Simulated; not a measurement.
# Ir12Sn10B4, r2SCAN: a self-consistent calculation at fixed positions

Program: an electronic-structure code (development build), plane waves with its own PAW datasets. The cell is strained, with displaced atoms. It was generated, and needn't be a real material.

## Input

Lengths are in Å, energies in eV and positions fractional. Keys for the starting density, mixing and convergence are left out.

```yaml
crystal:
  lattice:
    - [6.552562, -0.013863, -0.060258]
    - [-3.33942, 5.617176, 5.586995]
    - [3.237153, -5.701288, 5.612578]
  atoms:
    - { symbol: Ir, position: [0.257808, 0.12943, 0.135242] }
    - { symbol: Ir, position: [0.248689, 0.623462, 0.62539] }
    - { symbol: Ir, position: [0.726696, 0.727183, 0.997975] }
    - { symbol: Ir, position: [0.738713, 0.257293, 0.505197] }
    - { symbol: Ir, position: [0.010025, 0.75582, 0.494582] }
    - { symbol: Ir, position: [0.005761, 0.266609, 0.985926] }
    - { symbol: Ir, position: [0.263282, 0.377803, 0.373058] }
    - { symbol: Ir, position: [0.248445, 0.869595, 0.873768] }
    - { symbol: Ir, position: [0.735967, 0.990001, 0.25068] }
    - { symbol: Ir, position: [0.756826, 0.499193, 0.741871] }
    - { symbol: Ir, position: [9.5e-05, 0.500075, 0.240537] }
    - { symbol: Ir, position: [0.993882, 0.997545, 0.74334] }
    - { symbol: Sn, position: [0.346697, 0.089079, 0.40737] }
    - { symbol: Sn, position: [0.340896, 0.600148, 0.902328] }
    - { symbol: Sn, position: [0.687739, 0.414491, 0.084092] }
    - { symbol: Sn, position: [0.678024, 0.920147, 0.588882] }
    - { symbol: Sn, position: [0.0173, 0.807451, 0.196462] }
    - { symbol: Sn, position: [0.976417, 0.311386, 0.71116] }
    - { symbol: Sn, position: [0.584224, 0.98887, 0.990719] }
    - { symbol: Sn, position: [0.591939, 0.487863, 0.497703] }
    - { symbol: Sn, position: [0.402098, 0.698297, 0.298309] }
    - { symbol: Sn, position: [0.397487, 0.200086, 0.805906] }
    - { symbol: B, position: [0.986733, 0.001312, 0.004893] }
    - { symbol: B, position: [0.98652, 0.487651, 0.502422] }
    - { symbol: B, position: [0.999991, 0.236607, 0.242432] }
    - { symbol: B, position: [0.99836, 0.746455, 0.74689] }
kpoints:
  mp_grid: { grid: [3, 3, 3], shift: [0.0, 0.0, 0.0] }
magnetization:
  spin_polarized: false
scf:
  occupations: { method: fermi_dirac, width: 0.0242 }
  lower_state_search: "off"
hamiltonian:
  pseudopotentials: { kind: paw }
  xc: r2scan
basis:
  ecutwfc: 500
```

## Result

- Free energy: -204402.6693 eV per cell, -7861.6411 eV per atom (its zero depends on the PAW datasets)
- Energy extrapolated to zero smearing: -204402.6615 eV per cell
- Valence electrons: 356
- k-points at the start of the run: 14
- Spin: not polarised

Electrons near each atom are the smooth valence density's integral over a sphere (radii in Å: Ir 1.40, Sn 1.40, B 1.15). The spheres may overlap, only waves up to 11 Å⁻¹ are summed, and the values aren't ionic charges.

| Atom | Electrons |
|---|---|
| Ir 1 | 16.37 |
| Ir 2 | 16.40 |
| Ir 3 | 16.26 |
| Ir 4 | 16.48 |
| Ir 5 | 16.31 |
| Ir 6 | 16.31 |
| Ir 7 | 16.32 |
| Ir 8 | 16.40 |
| Ir 9 | 16.34 |
| Ir 10 | 16.57 |
| Ir 11 | 16.29 |
| Ir 12 | 16.27 |
| Sn 13 | 12.31 |
| Sn 14 | 12.34 |
| Sn 15 | 12.34 |
| Sn 16 | 12.26 |
| Sn 17 | 12.52 |
| Sn 18 | 12.66 |
| Sn 19 | 12.50 |
| Sn 20 | 12.58 |
| Sn 21 | 12.57 |
| Sn 22 | 12.49 |
| B 23 | 3.14 |
| B 24 | 3.56 |
| B 25 | 3.17 |
| B 26 | 3.40 |

Long-wave Fourier components of the smooth valence density, as its integral over the cell times exp(-iG·r), in electrons:

| h k l | d, Å | Re | Im |
|---|---|---|---|
| 0 0 1 | 8.016 | 0.41 | 2.15 |
| 0 1 0 | 7.895 | -4.62 | 1.36 |
| 1 -1 0 | 5.701 | -7.27 | -3.31 |
| 1 -1 1 | 5.679 | 19.7 | 0.11 |
| 1 0 0 | 5.657 | 23.9 | 0.18 |
| 0 1 -1 | 5.652 | 26.7 | 3.59 |
| 1 0 1 | 5.610 | -3.70 | 2.62 |
| 0 1 1 | 5.599 | 19.7 | 0.38 |
| 1 -1 -1 | 4.027 | 7.55 | 6.21 |
| 1 0 -1 | 4.021 | 4.62 | -4.50 |
| 0 0 2 | 4.008 | 1.86 | 2.11 |
| 1 -2 1 | 4.006 | -1.52 | -1.10 |
| 1 -1 2 | 4.005 | -4.31 | -0.57 |
| 1 -2 0 | 4.004 | 14.9 | -1.39 |

This state isn't known to be the ground state.
